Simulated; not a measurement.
# Tl3SbS3, a composed functional: a self-consistent calculation at fixed positions

Program: an electronic-structure code (development build), plane waves with its own PAW datasets. The cell is a known structure type with other elements put in, at an estimated volume. It was generated, and needn't be a real material.

## Input

Lengths are in Å, energies in eV and positions fractional. Keys for the starting density, mixing and convergence are left out.

```yaml
crystal:
  lattice:
    - [6.099804, 0.0, 0.0]
    - [-1.668024, 5.867304, 0.0]
    - [-1.668024, -2.208327, 5.435861]
  atoms:
    - { symbol: Tl, position: [0.9957, 0.9957, 0.6088] }
    - { symbol: Tl, position: [0.6088, 0.9957, 0.9957] }
    - { symbol: Tl, position: [0.9957, 0.6088, 0.9957] }
    - { symbol: Sb, position: [0.4458, 0.4458, 0.4458] }
    - { symbol: S, position: [0.431, 0.431, 0.067] }
    - { symbol: S, position: [0.067, 0.431, 0.431] }
    - { symbol: S, position: [0.431, 0.067, 0.431] }
kpoints:
  mp_grid: { grid: [4, 4, 4], shift: [0.0, 0.0, 0.0] }
magnetization:
  spin_polarized: false
scf:
  occupations: { method: fermi_dirac, width: 0.0556 }
  lower_state_search: "off"
hamiltonian:
  pseudopotentials: { kind: paw }
  xc:
    exchange: { pbe: { weight: 1.0, kappa: 1.165, mu: 0.1922 } }
    correlation: lyp
basis:
  ecutwfc: 420
```

## Result

- Free energy: -43333.1299 eV per cell, -6190.4471 eV per atom (its zero depends on the PAW datasets)
- Energy extrapolated to zero smearing: -43333.1299 eV per cell
- Valence electrons: 72
- k-points at the start of the run: 13
- Spin: not polarised

Electrons near each atom are the smooth valence density's integral over a sphere (radii in Å: Tl 1.40, Sb 1.40, S 1.32). The spheres may overlap, only waves up to 11 Å⁻¹ are summed, and the values aren't ionic charges.

| Atom | Electrons |
|---|---|
| Tl 1 | 11.17 |
| Tl 2 | 11.17 |
| Tl 3 | 11.17 |
| Sb 4 | 13.50 |
| S 5 | 5.41 |
| S 6 | 5.41 |
| S 7 | 5.41 |

Long-wave Fourier components of the smooth valence density, as its integral over the cell times exp(-iG·r), in electrons:

| h k l | d, Å | Re | Im |
|---|---|---|---|
| 0 0 1 | 5.436 | -3.24 | -2.87 |
| 1 0 0 | 5.436 | -3.24 | -2.87 |
| 0 1 0 | 5.436 | -3.24 | -2.87 |
| 1 0 -1 | 4.867 | 5.33 | 0.00 |
| 0 1 -1 | 4.867 | 5.33 | 0.00 |
| 1 -1 0 | 4.867 | 5.33 | 0.00 |
| 1 -1 -1 | 3.626 | -21.0 | -2.03 |
| 1 1 -1 | 3.626 | -21.0 | 2.03 |
| 1 -1 1 | 3.626 | -21.0 | 2.03 |
| 0 1 1 | 3.276 | -1.34 | 17.7 |
| 1 0 1 | 3.276 | -1.34 | 17.7 |
| 1 1 0 | 3.276 | -1.34 | 17.7 |
| 0 1 -2 | 2.908 | -7.59 | 9.88 |
| 1 0 -2 | 2.908 | -7.59 | 9.88 |

This state isn't known to be the ground state.
